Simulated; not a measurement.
# K2MnSe2O6, PBE: a self-consistent calculation at fixed positions

Program: an electronic-structure code (development build), plane waves with its own PAW datasets. The cell is strained, with displaced atoms. It was generated, and needn't be a real material.

## Input

Lengths are in Å, energies in eV and positions fractional. Keys for the starting density, mixing and convergence are left out.

```yaml
crystal:
  lattice:
    - [2.794512, 4.82483, -0.001394]
    - [-2.796098, 4.825746, 0.000912]
    - [-0.002027, -3.217167, 6.171732]
  atoms:
    - { symbol: K, position: [0.19842, 0.195316, 0.593394] }
    - { symbol: K, position: [0.800143, 0.803725, 0.409568] }
    - { symbol: Mn, position: [0.988786, 0.007426, 0.995282] }
    - { symbol: Se, position: [0.630082, 0.632184, 0.890137] }
    - { symbol: Se, position: [0.380899, 0.363426, 0.113867] }
    - { symbol: O, position: [0.75413, 0.264324, 0.775199] }
    - { symbol: O, position: [0.744757, 0.747467, 0.766251] }
    - { symbol: O, position: [0.267296, 0.749183, 0.770545] }
    - { symbol: O, position: [0.251464, 0.724687, 0.231895] }
    - { symbol: O, position: [0.726175, 0.246526, 0.234882] }
    - { symbol: O, position: [0.254949, 0.260584, 0.234336] }
kpoints:
  mp_grid: { grid: [4, 4, 3], shift: [0.5, 0.5, 0.0] }
magnetization:
  spin_polarized: false
scf:
  occupations: { method: fermi_dirac }
  lower_state_search: "off"
hamiltonian:
  pseudopotentials: { kind: paw }
  xc: pbe
basis:
  ecutwfc: 420
```

## Result

- Free energy: -21314.0309 eV per cell, -1937.6392 eV per atom (its zero depends on the PAW datasets)
- Energy extrapolated to zero smearing: -21313.9076 eV per cell
- Valence electrons: 101
- k-points at the start of the run: 24
- Spin: not polarised

Electrons near each atom are the smooth valence density's integral over a sphere (radii in Å: K 1.40, Mn 1.40, Se 1.40, O 0.95). The spheres may overlap, only waves up to 11 Å⁻¹ are summed, and the values aren't ionic charges.

| Atom | Electrons |
|---|---|
| K 1 | 7.86 |
| K 2 | 7.86 |
| Mn 3 | 14.23 |
| Se 4 | 16.66 |
| Se 5 | 17.10 |
| O 6 | 5.70 |
| O 7 | 5.74 |
| O 8 | 5.70 |
| O 9 | 5.71 |
| O 10 | 5.79 |
| O 11 | 5.77 |

Long-wave Fourier components of the smooth valence density, as its integral over the cell times exp(-iG·r), in electrons:

| h k l | d, Å | Re | Im |
|---|---|---|---|
| 0 0 1 | 6.172 | 26.3 | 0.16 |
| 0 1 0 | 4.682 | -1.96 | -0.84 |
| 1 0 0 | 4.679 | -3.37 | 1.46 |
| 1 1 -1 | 4.669 | -3.09 | 0.18 |
| 1 0 -1 | 4.288 | 10.2 | 0.09 |
| 0 1 -1 | 4.287 | 11.5 | -1.62 |
| 1 1 0 | 4.279 | 10.8 | 1.05 |
| 0 1 1 | 3.346 | -18.4 | 0.16 |
| 1 0 1 | 3.343 | -18.3 | 2.55 |
| 1 1 -2 | 3.341 | -18.4 | -1.83 |
| 0 0 2 | 3.086 | -8.11 | 1.19 |
| 1 0 -2 | 2.941 | 35.5 | 0.28 |
| 0 1 -2 | 2.940 | 35.7 | -0.43 |
| 1 1 1 | 2.938 | 36.7 | 0.16 |

This state isn't known to be the ground state.
